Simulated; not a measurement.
# Sr2Al2As2, PBE: a self-consistent calculation at fixed positions

Program: an electronic-structure code (development build), plane waves with its own PAW datasets. The cell is a known structure type with other elements put in, at an estimated volume. It was generated, and needn't be a real material.

## Input

Lengths are in Å, energies in eV and positions fractional. Keys for the starting density, mixing and convergence are left out.

```yaml
crystal:
  lattice:
    - [4.444807, 0.0, 0.0]
    - [-2.222403, 3.849317, 0.0]
    - [0.0, 0.0, 8.136872]
  atoms:
    - { symbol: Sr, position: [0.0, 0.0, 0.0] }
    - { symbol: Sr, position: [0.0, 0.0, 0.5] }
    - { symbol: Al, position: [0.3333, 0.6667, 0.75] }
    - { symbol: Al, position: [0.6666, 0.3333, 0.25] }
    - { symbol: As, position: [0.3333, 0.6667, 0.25] }
    - { symbol: As, position: [0.6666, 0.3333, 0.75] }
kpoints:
  mp_grid: { grid: [5, 5, 3], shift: [0.0, 0.0, 0.0] }
magnetization:
  spin_polarized: false
scf:
  occupations: { method: fermi_dirac }
  lower_state_search: "off"
hamiltonian:
  pseudopotentials: { kind: paw }
  xc: pbe
basis:
  ecutwfc: 420
```

## Result

- Free energy: -17878.4539 eV per cell, -2979.7423 eV per atom (its zero depends on the PAW datasets)
- Energy extrapolated to zero smearing: -17878.4082 eV per cell
- Valence electrons: 56
- k-points at the start of the run: 18
- Spin: not polarised

Electrons near each atom are the smooth valence density's integral over a sphere (radii in Å: Sr 1.40, Al 1.40, As 1.40). The spheres may overlap, only waves up to 11 Å⁻¹ are summed, and the values aren't ionic charges.

| Atom | Electrons |
|---|---|
| Sr 1 | 8.14 |
| Sr 2 | 8.14 |
| Al 3 | 2.14 |
| Al 4 | 2.14 |
| As 5 | 14.15 |
| As 6 | 14.15 |

Long-wave Fourier components of the smooth valence density, as its integral over the cell times exp(-iG·r), in electrons:

| h k l | d, Å | Re | Im |
|---|---|---|---|
| 0 0 2 | 4.068 | -13.5 | 0.00 |
| 0 1 0 | 3.849 | -0.82 | 0.00 |
| 1 -1 0 | 3.849 | -0.83 | 0.00 |
| 1 0 0 | 3.849 | -0.83 | 0.00 |
| 0 1 1 | 3.480 | 17.6 | 0.00 |
| 0 1 -1 | 3.480 | -17.6 | 0.00 |
| 1 -1 1 | 3.480 | 17.6 | 0.01 |
| 1 -1 -1 | 3.480 | -17.6 | -0.01 |
| 1 0 1 | 3.480 | -17.6 | -0.01 |
| 1 0 -1 | 3.480 | 17.6 | 0.01 |
| 0 1 2 | 2.796 | 18.3 | 0.00 |
| 0 1 -2 | 2.796 | 18.3 | 0.00 |
| 1 0 2 | 2.796 | 18.3 | 0.00 |
| 1 0 -2 | 2.796 | 18.3 | 0.00 |

This state isn't known to be the ground state.
